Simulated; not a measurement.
# OCu, LDA with spin-orbit coupling: a self-consistent calculation at fixed positions

Program: an electronic-structure code (development build), plane waves with its own PAW datasets. The cell is a known structure type with other elements put in, at an estimated volume. It was generated, and needn't be a real material.

## Input

Lengths are in Å, energies in eV and positions fractional. Keys for the starting density, mixing and convergence are left out.

```yaml
crystal:
  lattice:
    - [0.0, 2.150932, 2.150932]
    - [2.150932, 0.0, 2.150932]
    - [2.150932, 2.150932, 0.0]
  atoms:
    - { symbol: O, position: [0.5, 0.5, 0.5] }
    - { symbol: Cu, position: [0.0, 0.0, 0.0], spin: 1, spin_axis: [0.70711, 0.70711, 0.0] }
kpoints:
  mp_grid: { grid: [7, 7, 7], shift: [0.0, 0.0, 0.0] }
magnetization:
  noncollinear: true
  spin_orbit: true
scf:
  occupations: { method: fermi_dirac }
hamiltonian:
  pseudopotentials: { kind: paw_fr }
  xc: lda
basis:
  ecutwfc: 420
```

## Result

- Free energy: -7109.5672 eV per cell, -3554.7836 eV per atom (its zero depends on the PAW datasets)
- Energy extrapolated to zero smearing: -7109.5319 eV per cell
- Valence electrons: 25
- k-points at the start of the run: 64
- Spin: spinor wavefunctions
- Total spin moment of the cell: about (0.1, 0.1, 0.0) μB

Electrons near each atom are the smooth valence density's integral over a sphere (radii in Å: O 0.95, Cu 1.40). The spheres may overlap, only waves up to 11 Å⁻¹ are summed, and the values aren't ionic charges. The spin moments are the program's own, under a smooth weight round each atom that overlaps its neighbours', so an atom can show some of a neighbour's spin and they needn't add up to the total.

| Atom | Electrons | Spin moment (x, y, z), μB |
|---|---|---|
| O 1 | 5.60 | 0.03, 0.03, 0.00 |
| Cu 2 | 18.61 | 0.05, 0.05, 0.00 |

Long-wave Fourier components of the smooth valence density, as its integral over the cell times exp(-iG·r), in electrons:

| h k l | d, Å | Re | Im |
|---|---|---|---|
| 0 0 1 | 2.484 | 9.37 | 0.00 |
| 0 1 0 | 2.484 | 9.37 | 0.00 |
| 1 0 0 | 2.484 | 9.37 | 0.00 |
| 1 1 1 | 2.484 | 9.37 | 0.00 |
| 0 1 1 | 2.151 | 15.3 | 0.00 |
| 1 0 1 | 2.151 | 15.3 | 0.00 |
| 1 1 0 | 2.151 | 15.3 | 0.00 |
| 0 1 -1 | 1.521 | 10.6 | 0.00 |
| 1 0 -1 | 1.521 | 10.6 | 0.00 |
| 1 1 2 | 1.521 | 10.6 | 0.00 |
| 1 2 1 | 1.521 | 10.6 | 0.00 |
| 1 -1 0 | 1.521 | 10.6 | 0.00 |
| 2 1 1 | 1.521 | 10.6 | 0.00 |
| 0 1 2 | 1.297 | 5.89 | 0.00 |

This state isn't known to be the ground state.
